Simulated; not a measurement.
# O4Rb2Sm2, r2SCAN: a self-consistent calculation at fixed positions

Program: an electronic-structure code (development build), plane waves with its own PAW datasets. The cell is a known structure type with other elements put in, at an estimated volume. It was generated, and needn't be a real material.

## Input

Lengths are in Å, energies in eV and positions fractional. Keys for the starting density, mixing and convergence are left out.

```yaml
crystal:
  lattice:
    - [1.767219, 3.060911, 0.0]
    - [-1.767219, 3.060911, 0.0]
    - [0.0, 0.0, 13.300392]
  atoms:
    - { symbol: O, position: [0.3333, 0.3334, 0.43] }
    - { symbol: O, position: [0.6666, 0.6667, 0.93] }
    - { symbol: O, position: [0.3333, 0.3334, 0.07] }
    - { symbol: O, position: [0.6667, 0.6667, 0.57] }
    - { symbol: Rb, position: [0.6667, 0.6666, 0.25] }
    - { symbol: Rb, position: [0.3334, 0.3333, 0.75] }
    - { symbol: Sm, position: [0.0, 0.0, 0.5] }
    - { symbol: Sm, position: [0.0, 0.0, 0.0] }
kpoints:
  mp_grid: { grid: [6, 6, 2], shift: [0.0, 0.0, 0.0] }
magnetization:
  spin_polarized: false
scf:
  occupations: { method: fermi_dirac, width: 0.1148 }
  lower_state_search: standard
hamiltonian:
  pseudopotentials: { kind: paw }
  xc: r2scan
basis:
  ecutwfc: 500
```

## Result

- Free energy: -25346.7215 eV per cell, -3168.3402 eV per atom (its zero depends on the PAW datasets)
- Energy extrapolated to zero smearing: -25346.4128 eV per cell
- Valence electrons: 74
- k-points at the start of the run: 40
- Spin: not polarised

Electrons near each atom are the smooth valence density's integral over a sphere (radii in Å: O 0.95, Rb 1.40, Sm 1.40). The spheres may overlap, only waves up to 11 Å⁻¹ are summed, and the values aren't ionic charges.

| Atom | Electrons |
|---|---|
| O 1 | 5.73 |
| O 2 | 5.73 |
| O 3 | 5.73 |
| O 4 | 5.73 |
| Rb 5 | 7.49 |
| Rb 6 | 7.49 |
| Sm 7 | 14.03 |
| Sm 8 | 14.03 |

Long-wave Fourier components of the smooth valence density, as the integral over the cell of the density times exp(-iG·r), in electrons:

| h k l | d, Å | Re | Im |
|---|---|---|---|
| 0 0 2 | 6.650 | 27.7 | 0.00 |
| 0 0 4 | 3.325 | 24.5 | 0.00 |
| 0 1 0 | 3.061 | 3.97 | 0.00 |
| 1 0 0 | 3.061 | 3.97 | 0.00 |
| 1 1 0 | 3.061 | 3.97 | 0.00 |
| 0 1 1 | 2.983 | 0.34 | 0.00 |
| 0 1 -1 | 2.983 | -0.34 | 0.00 |
| 1 0 1 | 2.983 | 0.34 | 0.00 |
| 1 0 -1 | 2.983 | -0.34 | 0.00 |
| 1 1 1 | 2.983 | -0.34 | 0.00 |
| 1 1 -1 | 2.983 | 0.34 | 0.00 |
| 0 1 2 | 2.780 | 14.4 | 0.00 |
| 0 1 -2 | 2.780 | 14.4 | 0.00 |
| 1 0 2 | 2.780 | 14.4 | 0.00 |

This state isn't known to be the ground state. Spin polarisation was switched off, and a magnetic state may lie much lower.
